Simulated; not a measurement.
# GaCu, r2SCAN: a self-consistent calculation at fixed positions

Program: an electronic-structure code (development build), plane waves with its own PAW datasets. The cell is a known structure type with other elements put in, then strained and with its atoms displaced. It was generated, and needn't be a real material.

## Input

Lengths are in Å, energies in eV and positions fractional. Keys for the starting density, mixing and convergence are left out.

```yaml
crystal:
  lattice:
    - [2.994441, -0.006068, 0.003739]
    - [-0.006068, 2.994012, 0.002614]
    - [0.003739, 0.002614, 2.976856]
  atoms:
    - { symbol: Ga, position: [0.472774, 0.483293, 0.503603] }
    - { symbol: Cu, position: [0.964868, 0.96964, 0.086756] }
kpoints:
  mp_grid: { grid: [6, 6, 6], shift: [0.0, 0.0, 0.0] }
magnetization:
  spin_polarized: false
scf:
  occupations: { method: fermi_dirac }
  lower_state_search: "off"
hamiltonian:
  pseudopotentials: { kind: paw }
  xc: r2scan
basis:
  ecutwfc: 500
```

## Result

- Free energy: -10421.3403 eV per cell, -5210.6702 eV per atom (its zero depends on the PAW datasets)
- Energy extrapolated to zero smearing: -10421.3292 eV per cell
- Valence electrons: 32
- k-points at the start of the run: 112
- Spin: not polarised

Electrons near each atom are the smooth valence density's integral over a sphere (radii in Å: Ga 1.40, Cu 1.40). The spheres may overlap, only waves up to 11 Å⁻¹ are summed, and the values aren't ionic charges.

| Atom | Electrons |
|---|---|
| Ga 1 | 12.30 |
| Cu 2 | 18.80 |

Long-wave Fourier components of the smooth valence density, as its integral over the cell times exp(-iG·r), in electrons:

| h k l | d, Å | Re | Im |
|---|---|---|---|
| 1 0 0 | 2.994 | 5.27 | 1.65 |
| 0 1 0 | 2.994 | 5.28 | 1.82 |
| 0 0 1 | 2.977 | 3.36 | -7.37 |
| 1 -1 0 | 2.122 | 19.1 | 0.83 |
| 1 0 1 | 2.114 | 18.4 | -2.73 |
| 1 1 0 | 2.113 | 17.8 | 6.71 |
| 0 1 1 | 2.113 | 18.3 | -3.53 |
| 0 1 -1 | 2.109 | 15.9 | 8.87 |
| 1 0 -1 | 2.108 | 15.6 | 9.60 |
| 1 -1 1 | 1.728 | 2.59 | -5.21 |
| 1 -1 -1 | 1.727 | 2.30 | 4.91 |
| 1 1 1 | 1.726 | 3.99 | -2.88 |
| 1 1 -1 | 1.721 | -0.09 | 6.37 |
| 2 0 0 | 1.497 | 12.9 | 5.48 |

This state isn't known to be the ground state.
